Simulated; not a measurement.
# W2Fe2O8, PBE: a self-consistent calculation at fixed positions

Program: an electronic-structure code (development build), plane waves with its own PAW datasets. The cell matches entry 9000223 of the Crystallography Open Database, at 1.040 times its volume per atom.

## Input

Lengths are in Å, energies in eV and positions fractional. Keys for the starting density, mixing and convergence are left out.

```yaml
crystal:
  lattice:
    - [4.81488622, 0.0, 0.0]
    - [0.0, 5.794477, 0.0]
    - [-0.00703036, 0.0, 5.03268562]
  atoms:
    - { symbol: W, position: [0.0, 0.1808, 0.25] }
    - { symbol: W, position: [0.0, 0.8192, 0.75] }
    - { symbol: Fe, position: [0.5, 0.3215, 0.75] }
    - { symbol: Fe, position: [0.5, 0.6785, 0.25] }
    - { symbol: O, position: [0.2167, 0.1017, 0.5833] }
    - { symbol: O, position: [0.7833, 0.1017, 0.9167] }
    - { symbol: O, position: [0.7833, 0.8983, 0.4167] }
    - { symbol: O, position: [0.2167, 0.8983, 0.0833] }
    - { symbol: O, position: [0.2583, 0.39, 0.09] }
    - { symbol: O, position: [0.7417, 0.39, 0.41] }
    - { symbol: O, position: [0.7417, 0.61, 0.91] }
    - { symbol: O, position: [0.2583, 0.61, 0.59] }
kpoints:
  mp_grid: { grid: [4, 3, 4], shift: [0.0, 0.0, 0.0] }
magnetization:
  spin_polarized: true
scf:
  occupations: { method: fermi_dirac }
hamiltonian:
  pseudopotentials: { kind: paw }
  xc: pbe
basis:
  ecutwfc: 420
```

## Result

- Free energy: -34270.7155 eV per cell, -2855.8930 eV per atom (its zero depends on the PAW datasets)
- Energy extrapolated to zero smearing: -34270.5984 eV per cell
- Valence electrons: 108
- k-points at the start of the run: 26 (the crystal's symmetry wasn't imposed)
- Spin: collinear
- Total spin moment of the cell: about -8.0 μB

Electrons near each atom are the smooth valence density's integral over a sphere (radii in Å: W 1.40, Fe 1.40, O 0.95). The spheres may overlap, only waves up to 11 Å⁻¹ are summed, and the values aren't ionic charges. The spin moments are the program's own, from other spheres that don't overlap.

| Atom | Electrons | Spin moment, μB |
|---|---|---|
| W 1 | 12.80 | 0.05 |
| W 2 | 12.80 | 0.05 |
| Fe 3 | 15.37 | -3.42 |
| Fe 4 | 15.37 | -3.42 |
| O 5 | 5.72 | -0.07 |
| O 6 | 5.72 | -0.07 |
| O 7 | 5.72 | -0.07 |
| O 8 | 5.72 | -0.07 |
| O 9 | 5.68 | -0.09 |
| O 10 | 5.68 | -0.09 |
| O 11 | 5.68 | -0.09 |
| O 12 | 5.68 | -0.09 |

Long-wave Fourier components of the smooth valence density, as the integral over the cell of the density times exp(-iG·r), in electrons:

| h k l | d, Å | Re | Im |
|---|---|---|---|
| 0 1 0 | 5.795 | -2.17 | 0.00 |
| 1 0 0 | 4.815 | -3.20 | 0.00 |
| 0 1 1 | 3.800 | 5.73 | 0.00 |
| 0 1 -1 | 3.800 | -5.73 | 0.00 |
| 1 1 0 | 3.703 | 22.1 | 0.00 |
| 1 -1 0 | 3.703 | 22.1 | 0.00 |
| 1 1 -1 | 2.984 | 30.9 | 0.00 |
| 1 -1 -1 | 2.984 | -30.9 | 0.00 |
| 1 1 1 | 2.981 | -32.1 | 0.00 |
| 1 -1 1 | 2.981 | 32.1 | 0.00 |
| 0 2 0 | 2.897 | -14.3 | 0.00 |
| 0 0 2 | 2.516 | -17.2 | 0.00 |
| 0 2 1 | 2.511 | -8.92 | 0.00 |
| 0 2 -1 | 2.511 | 8.92 | 0.00 |

This state isn't known to be the ground state.
